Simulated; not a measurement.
# Sr2Ag3S2O2, PBE: a self-consistent calculation at fixed positions

Program: an electronic-structure code (development build), plane waves with its own PAW datasets. The cell is a known structure type with other elements put in, at an estimated volume. It was generated, and needn't be a real material.

## Input

Lengths are in Å, energies in eV and positions fractional. Keys for the starting density, mixing and convergence are left out.

```yaml
crystal:
  lattice:
    - [0.0, 4.080892, 0.0]
    - [4.080892, 0.0, 0.0]
    - [2.040446, 2.040446, -9.482608]
  atoms:
    - { symbol: Sr, position: [0.5921, 0.5921, 0.8158] }
    - { symbol: Sr, position: [0.4079, 0.4079, 0.1842] }
    - { symbol: Ag, position: [0.0, 0.0, 0.0] }
    - { symbol: S, position: [0.171, 0.171, 0.658] }
    - { symbol: S, position: [0.829, 0.829, 0.342] }
    - { symbol: Ag, position: [0.25, 0.75, 0.5] }
    - { symbol: Ag, position: [0.75, 0.25, 0.5] }
    - { symbol: O, position: [0.0, 0.5, 0.0] }
    - { symbol: O, position: [0.5, 0.0, 0.0] }
kpoints:
  mp_grid: { grid: [5, 5, 2], shift: [0.0, 0.0, 0.0] }
magnetization:
  spin_polarized: false
scf:
  occupations: { method: methfessel_paxton, width: 0.1083 }
  lower_state_search: "off"
hamiltonian:
  pseudopotentials: { kind: paw }
  xc: pbe
total_charge: -2
basis:
  ecutwfc: 420
```

## Result

- Free energy: -32777.2480 eV per cell, -3641.9164 eV per atom (its zero depends on the PAW datasets)
- Energy extrapolated to zero smearing: -32777.2483 eV per cell
- Valence electrons: 103
- k-points at the start of the run: 18
- Spin: not polarised

Electrons near each atom are the smooth valence density's integral over a sphere (radii in Å: Sr 1.40, Ag 1.40, S 1.32, O 0.95). The spheres may overlap, only waves up to 11 Å⁻¹ are summed, and the values aren't ionic charges.

| Atom | Electrons |
|---|---|
| Sr 1 | 8.15 |
| Sr 2 | 8.15 |
| Ag 3 | 18.76 |
| S 4 | 5.56 |
| S 5 | 5.56 |
| Ag 6 | 18.38 |
| Ag 7 | 18.38 |
| O 8 | 5.73 |
| O 9 | 5.73 |

Long-wave Fourier components of the smooth valence density, as its integral over the cell times exp(-iG·r), in electrons:

| h k l | d, Å | Re | Im |
|---|---|---|---|
| 0 0 1 | 9.483 | -5.18 | 0.00 |
| 0 0 2 | 4.741 | 45.8 | 0.00 |
| 0 1 0 | 3.990 | 8.32 | 0.00 |
| 0 1 1 | 3.990 | 8.33 | 0.00 |
| 1 0 0 | 3.990 | 8.32 | 0.00 |
| 1 0 1 | 3.990 | 8.33 | 0.00 |
| 0 1 2 | 3.429 | 9.05 | 0.00 |
| 0 1 -1 | 3.429 | 9.06 | 0.00 |
| 1 0 2 | 3.429 | 9.05 | 0.00 |
| 1 0 -1 | 3.429 | 9.06 | 0.00 |
| 0 0 3 | 3.161 | -7.25 | 0.00 |
| 1 1 1 | 2.886 | -7.28 | 0.00 |
| 1 -1 0 | 2.886 | -7.28 | 0.00 |
| 0 1 3 | 2.778 | 22.8 | 0.00 |

This state isn't known to be the ground state.
